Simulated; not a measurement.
# Cr2F6, PBE: a self-consistent calculation at fixed positions

Program: an electronic-structure code (development build), plane waves with its own PAW datasets. The cell is strained, with displaced atoms. It was generated, and needn't be a real material.

## Input

Lengths are in Å, energies in eV and positions fractional. Keys for the starting density, mixing and convergence are left out.

```yaml
crystal:
  lattice:
    - [4.777688, -0.01419, 0.029012]
    - [-2.366606, 1.22697, 4.470427]
    - [2.401133, -4.146229, 0.166998]
  atoms:
    - { symbol: Cr, position: [0.011062, 0.006442, 0.02265] }
    - { symbol: Cr, position: [0.492736, 0.481384, 0.494653] }
    - { symbol: F, position: [0.898979, 0.762249, 0.207721] }
    - { symbol: F, position: [0.263197, 0.731446, 0.641575] }
    - { symbol: F, position: [0.614714, 0.760732, 0.889618] }
    - { symbol: F, position: [0.103343, 0.275749, 0.774583] }
    - { symbol: F, position: [0.765473, 0.27327, 0.372185] }
    - { symbol: F, position: [0.381625, 0.263554, 0.109927] }
kpoints:
  mp_grid: { grid: [5, 4, 5], shift: [0.0, 0.5, 0.0] }
magnetization:
  spin_polarized: false
scf:
  occupations: { method: fermi_dirac }
  lower_state_search: "off"
hamiltonian:
  pseudopotentials: { kind: paw }
  xc: pbe
basis:
  ecutwfc: 420
```

## Result

- Free energy: -11605.2436 eV per cell, -1450.6555 eV per atom (its zero depends on the PAW datasets)
- Energy extrapolated to zero smearing: -11605.0589 eV per cell
- Valence electrons: 70
- k-points at the start of the run: 50
- Spin: not polarised

Electrons near each atom are the smooth valence density's integral over a sphere (radii in Å: Cr 1.40, F 0.96). The spheres may overlap, only waves up to 11 Å⁻¹ are summed, and the values aren't ionic charges.

| Atom | Electrons |
|---|---|
| Cr 1 | 15.37 |
| Cr 2 | 14.77 |
| F 3 | 6.89 |
| F 4 | 6.77 |
| F 5 | 6.71 |
| F 6 | 6.77 |
| F 7 | 6.77 |
| F 8 | 6.77 |

Long-wave Fourier components of the smooth valence density, as its integral over the cell times exp(-iG·r), in electrons:

| h k l | d, Å | Re | Im |
|---|---|---|---|
| 0 1 0 | 4.527 | -2.23 | -1.64 |
| 0 0 1 | 4.034 | 3.79 | -1.28 |
| 1 0 0 | 3.920 | 0.68 | -1.42 |
| 1 -1 1 | 3.915 | -0.98 | -3.50 |
| 1 0 1 | 3.613 | 25.8 | -2.19 |
| 1 -1 0 | 3.567 | 23.1 | 1.39 |
| 0 1 -1 | 3.422 | 25.5 | 3.56 |
| 0 1 1 | 2.721 | 13.7 | -0.02 |
| 1 1 0 | 2.589 | 13.5 | 0.62 |
| 1 -2 1 | 2.569 | 10.8 | -1.84 |
| 1 -1 2 | 2.392 | 4.19 | -5.16 |
| 2 -1 1 | 2.389 | 0.27 | -1.05 |
| 1 0 -1 | 2.381 | 3.36 | 1.23 |
| 1 1 1 | 2.321 | -1.55 | -2.84 |

This state isn't known to be the ground state.
